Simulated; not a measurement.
# Si2CeAg2, PBE: a self-consistent calculation at fixed positions

Program: an electronic-structure code (development build), plane waves with its own PAW datasets. The cell is disordered. It was generated, and needn't be a real material.

## Input

Lengths are in Å, energies in eV and positions fractional. Keys for the starting density, mixing and convergence are left out.

```yaml
crystal:
  lattice:
    - [4.402945, -0.308905, 0.205523]
    - [-0.12343, 4.334036, -0.10578]
    - [0.224935, -0.377538, 5.46565]
  atoms:
    - { symbol: Si, position: [0.0105, 0.728007, 0.894302] }
    - { symbol: Si, position: [0.491887, 0.562859, 0.897507] }
    - { symbol: Ce, position: [0.788517, 0.117123, 0.569561] }
    - { symbol: Ag, position: [0.406399, 0.076497, 0.121548] }
    - { symbol: Ag, position: [0.308825, 0.596704, 0.422377] }
kpoints:
  mp_grid: { grid: [4, 4, 4], shift: [0.5, 0.0, 0.5] }
magnetization:
  spin_polarized: false
scf:
  occupations: { method: fermi_dirac }
  lower_state_search: "off"
hamiltonian:
  pseudopotentials: { kind: paw }
  xc: pbe
basis:
  ecutwfc: 420
```

## Result

- Free energy: -23027.7056 eV per cell, -4605.5411 eV per atom (its zero depends on the PAW datasets)
- Energy extrapolated to zero smearing: -23027.5797 eV per cell
- Valence electrons: 58
- k-points at the start of the run: 32
- Spin: not polarised

Electrons near each atom are the smooth valence density's integral over a sphere (radii in Å: Si 1.40, Ce 1.40, Ag 1.40). The spheres may overlap, only waves up to 11 Å⁻¹ are summed, and the values aren't ionic charges.

| Atom | Electrons |
|---|---|
| Si 1 | 3.48 |
| Si 2 | 3.63 |
| Ce 3 | 9.36 |
| Ag 4 | 18.30 |
| Ag 5 | 18.17 |

Long-wave Fourier components of the smooth valence density, as the integral over the cell of the density times exp(-iG·r), in electrons:

| h k l | d, Å | Re | Im |
|---|---|---|---|
| 0 0 1 | 5.440 | -6.14 | -12.1 |
| 1 0 0 | 4.381 | -16.7 | -16.2 |
| 0 1 0 | 4.300 | 4.05 | -0.23 |
| 1 0 1 | 3.561 | -19.1 | 11.9 |
| 0 1 -1 | 3.524 | 14.3 | -4.14 |
| 1 0 -1 | 3.281 | 8.29 | -9.55 |
| 0 1 1 | 3.240 | 13.2 | -8.91 |
| 1 -1 0 | 3.220 | -11.0 | 4.95 |
| 1 1 0 | 2.937 | 2.48 | 8.72 |
| 1 -1 1 | 2.937 | -2.46 | -17.3 |
| 0 0 2 | 2.720 | 9.81 | -3.41 |
| 1 -1 -1 | 2.630 | 3.04 | -24.5 |
| 1 1 -1 | 2.588 | -19.3 | -12.7 |
| 1 1 1 | 2.582 | -17.3 | -2.93 |

This state isn't known to be the ground state. Spin polarisation was switched off, and a magnetic state may lie much lower.
